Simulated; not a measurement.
# YAg2In, r2SCAN: a self-consistent calculation at fixed positions

Program: an electronic-structure code (development build), plane waves with its own PAW datasets. The cell is a crystal's, with a point defect. It was generated, and needn't be a real material.

## Input

Lengths are in Å, energies in eV and positions fractional. Keys for the starting density, mixing and convergence are left out.

```yaml
crystal:
  lattice:
    - [0.020142, 3.372722, 3.439918]
    - [3.327361, -0.016036, 3.476096]
    - [3.335267, 3.416806, -0.023942]
  atoms:
    - { symbol: "Y", position: [0.245935, 0.250472, 0.270161] }
    - { symbol: Ag, position: [0.751183, 0.743559, 0.763799] }
    - { symbol: Ag, position: [0.491551, 0.477361, 0.497493] }
    - { symbol: In, position: [0.981406, 0.01777, 0.00758] }
kpoints:
  mp_grid: { grid: [5, 5, 5], shift: [0.0, 0.0, 0.5] }
magnetization:
  spin_polarized: false
scf:
  occupations: { method: fermi_dirac }
  lower_state_search: "off"
hamiltonian:
  pseudopotentials: { kind: paw }
  xc: r2scan
basis:
  ecutwfc: 500
```

## Result

- Free energy: -24680.3682 eV per cell, -6170.0921 eV per atom (its zero depends on the PAW datasets)
- Energy extrapolated to zero smearing: -24680.3470 eV per cell
- Valence electrons: 62
- k-points at the start of the run: 63
- Spin: not polarised

Electrons near each atom are the smooth valence density's integral over a sphere (radii in Å: Y 1.40, Ag 1.40, In 1.40). The spheres may overlap, only waves up to 11 Å⁻¹ are summed, and the values aren't ionic charges.

| Atom | Electrons |
|---|---|
| Y 1 | 9.00 |
| Ag 2 | 18.15 |
| Ag 3 | 18.21 |
| In 4 | 11.69 |

Long-wave Fourier components of the smooth valence density, as the integral over the cell of the density times exp(-iG·r), in electrons:

| h k l | d, Å | Re | Im |
|---|---|---|---|
| 0 0 1 | 3.950 | -5.16 | 7.36 |
| 0 1 0 | 3.938 | -6.10 | 4.89 |
| 1 1 1 | 3.915 | -5.32 | -11.5 |
| 1 0 0 | 3.884 | -5.32 | 8.31 |
| 1 1 0 | 3.470 | 2.16 | 2.16 |
| 1 0 1 | 3.402 | 2.47 | 3.44 |
| 0 1 1 | 3.321 | 2.23 | 2.21 |
| 0 1 -1 | 2.451 | 31.1 | 2.78 |
| 2 1 1 | 2.408 | 30.3 | 2.24 |
| 1 2 1 | 2.404 | 29.9 | 2.14 |
| 1 0 -1 | 2.395 | 30.3 | 2.76 |
| 1 1 2 | 2.387 | 29.9 | -0.51 |
| 1 -1 0 | 2.367 | 29.9 | 0.04 |
| 1 2 0 | 2.090 | -2.76 | -9.14 |

This state isn't known to be the ground state.
